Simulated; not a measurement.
# Pb2Ti2O6, PBE: a self-consistent calculation at fixed positions

Program: an electronic-structure code (development build), plane waves with its own PAW datasets. The cell matches entry 9011191 of the Crystallography Open Database, at 0.983 times its volume per atom.

## Input

Lengths are in Å, energies in eV and positions fractional. Keys for the starting density, mixing and convergence are left out.

```yaml
crystal:
  lattice:
    - [3.87677821, 3.87677821, 0.0]
    - [0.0, 3.87677821, 4.14325079]
    - [3.87677821, 0.0, 4.14325079]
  atoms:
    - { symbol: Pb, position: [0.0, 0.0, 0.0] }
    - { symbol: Pb, position: [0.5, 0.5, 0.5] }
    - { symbol: Ti, position: [0.2295, 0.2705, 0.2705] }
    - { symbol: Ti, position: [0.7295, 0.7705, 0.7705] }
    - { symbol: O, position: [0.4426, 0.0574, 0.0574] }
    - { symbol: O, position: [0.9426, 0.5574, 0.5574] }
    - { symbol: O, position: [0.4396, 0.5604, 0.0604] }
    - { symbol: O, position: [0.9396, 0.0604, 0.5604] }
    - { symbol: O, position: [0.4396, 0.0604, 0.5604] }
    - { symbol: O, position: [0.9396, 0.5604, 0.0604] }
kpoints:
  mp_grid: { grid: [4, 4, 4], shift: [0.0, 0.0, 0.0] }
magnetization:
  spin_polarized: false
scf:
  occupations: { method: fermi_dirac }
hamiltonian:
  pseudopotentials: { kind: paw }
  xc: pbe
basis:
  ecutwfc: 420
```

## Result

- Free energy: -32224.8272 eV per cell, -3222.4827 eV per atom (its zero depends on the PAW datasets)
- Energy extrapolated to zero smearing: -32224.8271 eV per cell
- Valence electrons: 88
- k-points at the start of the run: 13
- Spin: not polarised

Electrons near each atom are the smooth valence density's integral over a sphere (radii in Å: Pb 1.40, Ti 1.40, O 0.95). The spheres may overlap, only waves up to 11 Å⁻¹ are summed, and the values aren't ionic charges.

| Atom | Electrons |
|---|---|
| Pb 1 | 11.86 |
| Pb 2 | 11.86 |
| Ti 3 | 12.12 |
| Ti 4 | 12.12 |
| O 5 | 5.70 |
| O 6 | 5.70 |
| O 7 | 5.72 |
| O 8 | 5.72 |
| O 9 | 5.72 |
| O 10 | 5.72 |

Long-wave Fourier components of the smooth valence density, as its integral over the cell times exp(-iG·r), in electrons:

| h k l | d, Å | Re | Im |
|---|---|---|---|
| 0 1 1 | 4.143 | -5.04 | 11.8 |
| 1 0 1 | 3.877 | -8.68 | 0.00 |
| 1 1 0 | 3.877 | -8.68 | 0.00 |
| 1 0 -1 | 2.831 | 20.8 | -2.20 |
| 1 1 2 | 2.831 | 20.8 | 2.20 |
| 1 2 1 | 2.831 | 20.8 | 2.20 |
| 1 -1 0 | 2.831 | 20.8 | -2.20 |
| 2 1 1 | 2.741 | 18.4 | 0.00 |
| 0 1 -1 | 2.741 | 18.4 | 0.00 |
| 0 0 2 | 2.286 | 15.6 | -11.9 |
| 0 2 0 | 2.286 | 15.6 | -11.9 |
| 2 0 0 | 2.286 | 15.6 | 11.9 |
| 2 2 2 | 2.286 | 15.6 | -11.9 |
| 0 2 2 | 2.072 | 19.2 | -24.1 |

This state isn't known to be the ground state.
